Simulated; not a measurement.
# Nd4Se6, PBE: a self-consistent calculation at fixed positions

Program: an electronic-structure code (development build), plane waves with its own PAW datasets. The cell is a known structure type with other elements put in, then strained and with its atoms displaced. It was generated, and needn't be a real material.

## Input

Lengths are in Å, energies in eV and positions fractional. Keys for the starting density, mixing and convergence are left out.

```yaml
crystal:
  lattice:
    - [7.139074, 0.126142, 0.040321]
    - [-3.460295, 6.226997, 0.013573]
    - [-3.496908, 2.0686, 6.330946]
  atoms:
    - { symbol: Nd, position: [0.31528, 0.60052, 0.074871] }
    - { symbol: Nd, position: [0.168199, 0.869647, 0.478803] }
    - { symbol: Nd, position: [0.649795, 0.363683, 0.969531] }
    - { symbol: Nd, position: [0.887622, 0.185505, 0.547127] }
    - { symbol: Se, position: [0.564587, 0.74652, 0.800295] }
    - { symbol: Se, position: [0.225297, 0.02866, 0.739043] }
    - { symbol: Se, position: [0.967433, 0.463219, 0.753945] }
    - { symbol: Se, position: [0.448662, 0.230072, 0.253065] }
    - { symbol: Se, position: [0.698653, 0.905709, 0.285975] }
    - { symbol: Se, position: [0.063927, 0.587804, 0.228538] }
kpoints:
  mp_grid: { grid: [3, 3, 3], shift: [0.5, 0.0, 0.0] }
magnetization:
  spin_polarized: false
scf:
  occupations: { method: fermi_dirac }
  lower_state_search: "off"
hamiltonian:
  pseudopotentials: { kind: paw }
  xc: pbe
basis:
  ecutwfc: 420
```

## Result

- Free energy: -62147.6452 eV per cell, -6214.7645 eV per atom (its zero depends on the PAW datasets)
- Energy extrapolated to zero smearing: -62146.4325 eV per cell
- Valence electrons: 152
- k-points at the start of the run: 14
- Spin: not polarised

Electrons near each atom are the smooth valence density's integral over a sphere (radii in Å: Nd 1.40, Se 1.40). The spheres may overlap, only waves up to 11 Å⁻¹ are summed, and the values aren't ionic charges.

| Atom | Electrons |
|---|---|
| Nd 1 | 11.72 |
| Nd 2 | 11.67 |
| Nd 3 | 11.62 |
| Nd 4 | 11.60 |
| Se 5 | 15.16 |
| Se 6 | 15.30 |
| Se 7 | 15.22 |
| Se 8 | 15.26 |
| Se 9 | 15.06 |
| Se 10 | 15.28 |

Long-wave Fourier components of the smooth valence density, as its integral over the cell times exp(-iG·r), in electrons:

| h k l | d, Å | Re | Im |
|---|---|---|---|
| 0 0 1 | 6.339 | 1.47 | -1.47 |
| 1 0 0 | 6.008 | 1.07 | -5.81 |
| 0 1 0 | 5.950 | -2.97 | 6.00 |
| 1 -1 -1 | 5.814 | -0.31 | -2.34 |
| 0 1 1 | 5.270 | -29.5 | 4.67 |
| 1 0 -1 | 5.216 | -23.0 | -9.47 |
| 1 -1 0 | 5.153 | -21.7 | -2.33 |
| 1 0 1 | 3.823 | -18.2 | 10.6 |
| 0 1 -1 | 3.773 | -25.7 | 2.07 |
| 1 -1 -2 | 3.745 | 1.13 | -6.60 |
| 1 1 0 | 3.670 | -7.88 | -2.42 |
| 2 -1 -1 | 3.568 | 1.24 | 2.22 |
| 1 -2 -1 | 3.560 | -2.22 | 4.84 |
| 0 1 2 | 3.270 | -8.41 | -0.60 |

This state isn't known to be the ground state.
